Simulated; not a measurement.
# Bi4Nd2Au2, r2SCAN: a self-consistent calculation at fixed positions

Program: an electronic-structure code (development build), plane waves with its own PAW datasets. The cell is strained, with displaced atoms. It was generated, and needn't be a real material.

## Input

Lengths are in Å, energies in eV and positions fractional. Keys for the starting density, mixing and convergence are left out.

```yaml
crystal:
  lattice:
    - [4.563298, -0.137197, 0.010664]
    - [-0.137197, 4.416691, -0.024728]
    - [0.022845, -0.052976, 9.370341]
  atoms:
    - { symbol: Bi, position: [0.258142, 0.264346, 0.824166] }
    - { symbol: Bi, position: [0.72428, 0.745406, 0.182351] }
    - { symbol: Nd, position: [0.73034, 0.752765, 0.762567] }
    - { symbol: Nd, position: [0.270449, 0.238683, 0.244004] }
    - { symbol: Bi, position: [0.75319, 0.280927, 0.501543] }
    - { symbol: Bi, position: [0.254993, 0.75659, 0.496367] }
    - { symbol: Au, position: [0.754269, 0.25965, 0.997067] }
    - { symbol: Au, position: [0.249009, 0.750637, 0.989222] }
kpoints:
  mp_grid: { grid: [4, 4, 2], shift: [0.0, 0.5, 0.0] }
magnetization:
  spin_polarized: false
scf:
  occupations: { method: fermi_dirac, width: 0.0627 }
  lower_state_search: standard
hamiltonian:
  pseudopotentials: { kind: paw }
  xc: r2scan
basis:
  ecutwfc: 500
```

## Result

- Free energy: -90659.7481 eV per cell, -11332.4685 eV per atom (its zero depends on the PAW datasets)
- Energy extrapolated to zero smearing: -90659.6027 eV per cell
- Valence electrons: 126
- k-points at the start of the run: 16
- Spin: not polarised

Electrons near each atom are the smooth valence density's integral over a sphere (radii in Å: Bi 1.40, Nd 1.40, Au 1.40). The spheres may overlap, only waves up to 11 Å⁻¹ are summed, and the values aren't ionic charges.

| Atom | Electrons |
|---|---|
| Bi 1 | 13.14 |
| Bi 2 | 13.07 |
| Nd 3 | 11.65 |
| Nd 4 | 11.64 |
| Bi 5 | 13.00 |
| Bi 6 | 13.00 |
| Au 7 | 18.08 |
| Au 8 | 18.11 |

Long-wave Fourier components of the smooth valence density, as its integral over the cell times exp(-iG·r), in electrons:

| h k l | d, Å | Re | Im |
|---|---|---|---|
| 0 0 1 | 9.370 | 21.6 | 1.09 |
| 0 0 2 | 4.685 | 19.4 | 4.34 |
| 1 0 0 | 4.557 | -4.44 | -0.12 |
| 0 1 0 | 4.410 | -2.95 | 0.29 |
| 1 0 1 | 4.105 | 0.72 | 1.10 |
| 1 0 -1 | 4.091 | -1.67 | -1.15 |
| 0 1 -1 | 4.008 | -0.21 | 0.92 |
| 0 1 1 | 3.974 | 0.71 | -1.24 |
| 1 0 2 | 3.273 | 16.8 | 0.32 |
| 1 -1 0 | 3.270 | -10.9 | -1.10 |
| 1 0 -2 | 3.260 | -10.1 | -0.93 |
| 0 1 -2 | 3.229 | -11.8 | -0.04 |
| 0 1 2 | 3.194 | 7.69 | -0.85 |
| 0 0 3 | 3.123 | -10.9 | 3.97 |

This state isn't known to be the ground state.
